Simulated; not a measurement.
# Pt2Tl4, PBE: a self-consistent calculation at fixed positions

Program: an electronic-structure code (development build), plane waves with its own PAW datasets. The cell is strained, with displaced atoms. It was generated, and needn't be a real material.

## Input

Lengths are in Å, energies in eV and positions fractional. Keys for the starting density, mixing and convergence are left out.

```yaml
crystal:
  lattice:
    - [-0.017387, -0.028244, 5.649252]
    - [3.505929, -3.51715, 2.831281]
    - [3.501735, 3.495569, -2.852595]
  atoms:
    - { symbol: Pt, position: [0.213312, 0.034096, 0.020052] }
    - { symbol: Pt, position: [0.750235, 0.002686, 0.979935] }
    - { symbol: Tl, position: [0.647019, 0.519739, 0.816469] }
    - { symbol: Tl, position: [0.149058, 0.207403, 0.502319] }
    - { symbol: Tl, position: [0.327041, 0.516826, 0.171076] }
    - { symbol: Tl, position: [0.825568, 0.793829, 0.524952] }
kpoints:
  mp_grid: { grid: [4, 4, 4], shift: [0.5, 0.5, 0.0] }
magnetization:
  spin_polarized: false
scf:
  occupations: { method: fermi_dirac }
  lower_state_search: "off"
hamiltonian:
  pseudopotentials: { kind: paw }
  xc: pbe
basis:
  ecutwfc: 420
```

## Result

- Free energy: -70822.5426 eV per cell, -11803.7571 eV per atom (its zero depends on the PAW datasets)
- Energy extrapolated to zero smearing: -70822.5060 eV per cell
- Valence electrons: 88
- k-points at the start of the run: 32
- Spin: not polarised

Electrons near each atom are the smooth valence density's integral over a sphere (radii in Å: Pt 1.40, Tl 1.40). The spheres may overlap, only waves up to 11 Å⁻¹ are summed, and the values aren't ionic charges.

| Atom | Electrons |
|---|---|
| Pt 1 | 16.92 |
| Pt 2 | 16.95 |
| Tl 3 | 11.29 |
| Tl 4 | 11.31 |
| Tl 5 | 11.29 |
| Tl 6 | 11.32 |

Long-wave Fourier components of the smooth valence density, as its integral over the cell times exp(-iG·r), in electrons:

| h k l | d, Å | Re | Im |
|---|---|---|---|
| 0 1 0 | 4.962 | 14.8 | -1.14 |
| 0 0 1 | 4.931 | 18.3 | 2.04 |
| 1 1 -1 | 4.414 | 7.64 | 2.92 |
| 1 0 -1 | 4.411 | 7.91 | -0.25 |
| 1 1 0 | 4.385 | -2.31 | -1.30 |
| 1 0 0 | 4.371 | 3.06 | 0.35 |
| 0 1 1 | 3.504 | 11.4 | -1.74 |
| 0 1 -1 | 3.492 | 14.5 | -2.05 |
| 2 1 -1 | 2.825 | 5.31 | 0.85 |
| 1 2 -1 | 2.747 | 18.0 | 0.32 |
| 1 -1 -1 | 2.745 | -11.8 | -1.51 |
| 1 0 -2 | 2.745 | 24.5 | 2.10 |
| 1 1 -2 | 2.743 | -16.4 | -0.98 |
| 1 2 0 | 2.743 | -19.1 | 0.35 |

This state isn't known to be the ground state.
